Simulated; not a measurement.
# Pd4As8, PBE: a self-consistent calculation at fixed positions

Program: an electronic-structure code (development build), plane waves with its own PAW datasets. The cell is strained, with displaced atoms. It was generated, and needn't be a real material.

## Input

Lengths are in Å, energies in eV and positions fractional. Keys for the starting density, mixing and convergence are left out.

```yaml
crystal:
  lattice:
    - [5.895361, -0.007951, -0.097076]
    - [-0.007951, 5.97408, 0.041773]
    - [-0.097076, 0.041773, 5.922877]
  atoms:
    - { symbol: Pd, position: [0.997747, 0.009884, 0.996096] }
    - { symbol: Pd, position: [0.501724, 0.017997, 0.510426] }
    - { symbol: Pd, position: [0.494584, 0.495403, 0.01127] }
    - { symbol: Pd, position: [0.999586, 0.487019, 0.500971] }
    - { symbol: As, position: [0.388808, 0.382744, 0.392322] }
    - { symbol: As, position: [0.116857, 0.614091, 0.894856] }
    - { symbol: As, position: [0.892525, 0.118506, 0.61357] }
    - { symbol: As, position: [0.601056, 0.882132, 0.111217] }
    - { symbol: As, position: [0.633374, 0.624476, 0.624809] }
    - { symbol: As, position: [0.872668, 0.392414, 0.112364] }
    - { symbol: As, position: [0.117087, 0.879399, 0.368258] }
    - { symbol: As, position: [0.381717, 0.133656, 0.883144] }
kpoints:
  mp_grid: { grid: [3, 3, 3], shift: [0.5, 0.0, 0.5] }
magnetization:
  spin_polarized: false
scf:
  occupations: { method: fermi_dirac }
  lower_state_search: "off"
hamiltonian:
  pseudopotentials: { kind: paw }
  xc: pbe
basis:
  ecutwfc: 420
```

## Result

- Free energy: -66743.4279 eV per cell, -5561.9523 eV per atom (its zero depends on the PAW datasets)
- Energy extrapolated to zero smearing: -66743.3976 eV per cell
- Valence electrons: 192
- k-points at the start of the run: 14
- Spin: not polarised

Electrons near each atom are the smooth valence density's integral over a sphere (radii in Å: Pd 1.40, As 1.40). The spheres may overlap, only waves up to 11 Å⁻¹ are summed, and the values aren't ionic charges.

| Atom | Electrons |
|---|---|
| Pd 1 | 17.63 |
| Pd 2 | 17.64 |
| Pd 3 | 17.77 |
| Pd 4 | 17.66 |
| As 5 | 14.28 |
| As 6 | 14.23 |
| As 7 | 14.31 |
| As 8 | 14.16 |
| As 9 | 14.15 |
| As 10 | 14.30 |
| As 11 | 14.17 |
| As 12 | 14.32 |

Long-wave Fourier components of the smooth valence density, as the integral over the cell of the density times exp(-iG·r), in electrons:

| h k l | d, Å | Re | Im |
|---|---|---|---|
| 0 1 0 | 5.974 | -1.60 | -4.50 |
| 0 0 1 | 5.920 | 1.80 | 0.27 |
| 1 0 0 | 5.893 | -0.17 | 0.14 |
| 1 0 -1 | 4.247 | 0.69 | -1.87 |
| 0 1 1 | 4.235 | 0.90 | 3.71 |
| 1 -1 0 | 4.200 | 0.69 | -1.89 |
| 1 1 0 | 4.190 | -1.31 | -0.02 |
| 0 1 -1 | 4.176 | -2.99 | 1.11 |
| 1 0 1 | 4.110 | -2.23 | -0.85 |
| 1 -1 -1 | 3.481 | 16.5 | -1.07 |
| 1 1 -1 | 3.442 | 16.5 | 3.70 |
| 1 1 1 | 3.399 | 16.3 | -4.51 |
| 1 -1 1 | 3.373 | 12.8 | 2.08 |
| 0 2 0 | 2.987 | 51.5 | -1.64 |

This state isn't known to be the ground state.
